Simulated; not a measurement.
# B3N6LiSr4, PBE: a self-consistent calculation at fixed positions

Program: an electronic-structure code (development build), plane waves with its own PAW datasets. The cell is strained, with displaced atoms. It was generated, and needn't be a real material.

## Input

Lengths are in Å, energies in eV and positions fractional. Keys for the starting density, mixing and convergence are left out.

```yaml
crystal:
  lattice:
    - [-3.803024, 3.79197, 3.699775]
    - [3.796037, -3.6823, 3.583118]
    - [3.818714, 3.69799, -3.590105]
  atoms:
    - { symbol: B, position: [0.003077, 0.52774, 0.516036] }
    - { symbol: B, position: [0.489925, 0.993361, 0.508886] }
    - { symbol: B, position: [0.510595, 0.504303, 0.006101] }
    - { symbol: "N", position: [0.008002, 0.33639, 0.330923] }
    - { symbol: "N", position: [0.301466, 0.9899, 0.312996] }
    - { symbol: "N", position: [0.022136, 0.689762, 0.715888] }
    - { symbol: "N", position: [0.665713, 0.000185, 0.661885] }
    - { symbol: "N", position: [0.334132, 0.30126, 0.999599] }
    - { symbol: "N", position: [0.676018, 0.693764, 0.030809] }
    - { symbol: Li, position: [0.998014, 0.991547, 0.003025] }
    - { symbol: Sr, position: [0.494754, 0.508347, 0.502967] }
    - { symbol: Sr, position: [0.487106, 0.007197, 0.994183] }
    - { symbol: Sr, position: [0.998786, 0.989946, 0.493734] }
    - { symbol: Sr, position: [0.024296, 0.507306, 0.022527] }
kpoints:
  mp_grid: { grid: [4, 4, 4], shift: [0.0, 0.0, 0.0] }
magnetization:
  spin_polarized: false
scf:
  occupations: { method: fermi_dirac }
  lower_state_search: "off"
hamiltonian:
  pseudopotentials: { kind: paw }
  xc: pbe
basis:
  ecutwfc: 420
```

## Result

- Free energy: -17166.6489 eV per cell, -1226.1892 eV per atom (its zero depends on the PAW datasets)
- Energy extrapolated to zero smearing: -17166.6489 eV per cell
- Valence electrons: 82
- k-points at the start of the run: 36
- Spin: not polarised

Electrons near each atom are the smooth valence density's integral over a sphere (radii in Å: B 1.15, N 1.02, Li 1.40, Sr 1.40). The spheres may overlap, only waves up to 11 Å⁻¹ are summed, and the values aren't ionic charges.

| Atom | Electrons |
|---|---|
| B 1 | 4.14 |
| B 2 | 4.67 |
| B 3 | 4.87 |
| N 4 | 4.95 |
| N 5 | 5.00 |
| N 6 | 5.12 |
| N 7 | 5.25 |
| N 8 | 5.08 |
| N 9 | 5.25 |
| Li 10 | 2.72 |
| Sr 11 | 8.07 |
| Sr 12 | 8.15 |
| Sr 13 | 8.11 |
| Sr 14 | 8.12 |

Long-wave Fourier components of the smooth valence density, as its integral over the cell times exp(-iG·r), in electrons:

| h k l | d, Å | Re | Im |
|---|---|---|---|
| 0 0 1 | 5.350 | 1.97 | -1.51 |
| 1 -1 0 | 5.328 | 0.88 | -1.19 |
| 1 0 0 | 5.299 | 1.17 | -3.10 |
| 1 0 -1 | 5.268 | 0.61 | 0.13 |
| 0 1 0 | 5.257 | 2.44 | 2.07 |
| 0 1 -1 | 5.144 | 1.03 | -1.55 |
| 1 -1 -1 | 3.807 | -5.33 | -0.69 |
| 1 -1 1 | 3.744 | -4.64 | -3.24 |
| 1 1 -1 | 3.640 | -4.62 | 0.18 |
| 0 1 1 | 3.094 | -9.21 | 0.81 |
| 2 -1 -1 | 3.090 | -12.1 | 2.16 |
| 1 0 1 | 3.085 | -9.17 | -1.71 |
| 2 -1 0 | 3.079 | -12.2 | 1.36 |
| 1 0 -2 | 3.067 | -13.0 | -1.56 |

This state isn't known to be the ground state.
